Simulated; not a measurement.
# SnSe4In2HgAl, PBE: a self-consistent calculation at fixed positions

Program: an electronic-structure code (development build), plane waves with its own PAW datasets. The cell is a crystal's, with a point defect. It was generated, and needn't be a real material.

## Input

Lengths are in Å, energies in eV and positions fractional. Keys for the starting density, mixing and convergence are left out.

```yaml
crystal:
  lattice:
    - [-0.037295, 6.109375, 0.149402]
    - [6.303271, -0.037295, 0.009574]
    - [3.12361, 2.88971, -6.167055]
  atoms:
    - { symbol: Sn, position: [0.520907, 0.50695, 0.985592] }
    - { symbol: Se, position: [0.392443, 0.406147, 0.721579] }
    - { symbol: Se, position: [0.609803, 0.125026, 0.274009] }
    - { symbol: Se, position: [0.876525, 0.87869, 0.727462] }
    - { symbol: Se, position: [0.125433, 0.597894, 0.285024] }
    - { symbol: In, position: [0.742506, 0.24896, 0.49644] }
    - { symbol: In, position: [0.255886, 0.745375, 0.502925] }
    - { symbol: Hg, position: [0.992388, 0.001401, 0.003349] }
    - { symbol: Al, position: [0.489521, 0.988983, 0.029839] }
kpoints:
  mp_grid: { grid: [3, 3, 3], shift: [0.5, 0.5, 0.0] }
magnetization:
  spin_polarized: false
scf:
  occupations: { method: fermi_dirac }
  lower_state_search: "off"
hamiltonian:
  pseudopotentials: { kind: paw }
  xc: pbe
basis:
  ecutwfc: 420
```

## Result

- Free energy: -53445.7440 eV per cell, -5938.4160 eV per atom (its zero depends on the PAW datasets)
- Energy extrapolated to zero smearing: -53445.6615 eV per cell
- Valence electrons: 127
- k-points at the start of the run: 14
- Spin: not polarised

Electrons near each atom are the smooth valence density's integral over a sphere (radii in Å: Sn 1.40, Se 1.40, In 1.40, Hg 1.40, Al 1.40). The spheres may overlap, only waves up to 11 Å⁻¹ are summed, and the values aren't ionic charges.

| Atom | Electrons |
|---|---|
| Sn 1 | 12.25 |
| Se 2 | 15.13 |
| Se 3 | 15.18 |
| Se 4 | 15.08 |
| Se 5 | 15.08 |
| In 6 | 11.58 |
| In 7 | 11.63 |
| Hg 8 | 18.56 |
| Al 9 | 1.92 |

Long-wave Fourier components of the smooth valence density, as its integral over the cell times exp(-iG·r), in electrons:

| h k l | d, Å | Re | Im |
|---|---|---|---|
| 0 0 1 | 6.241 | -0.61 | 0.42 |
| 0 1 0 | 5.634 | 4.18 | 0.55 |
| 0 1 1 | 5.619 | 5.14 | -1.58 |
| 1 0 0 | 5.590 | 1.18 | 2.22 |
| 1 0 1 | 5.383 | 3.23 | 2.31 |
| 1 -1 0 | 4.412 | 5.79 | 2.56 |
| 1 1 1 | 4.358 | 5.75 | -2.19 |
| 1 -1 -1 | 3.658 | 41.1 | -49.1 |
| 1 1 0 | 3.636 | 40.9 | 47.0 |
| 1 -1 1 | 3.549 | 39.9 | 47.0 |
| 1 0 -1 | 3.517 | 6.32 | 3.46 |
| 1 1 2 | 3.514 | 37.3 | -46.1 |
| 0 1 -1 | 3.478 | 10.9 | 1.41 |
| 0 1 2 | 3.467 | 7.49 | -2.62 |

This state isn't known to be the ground state.
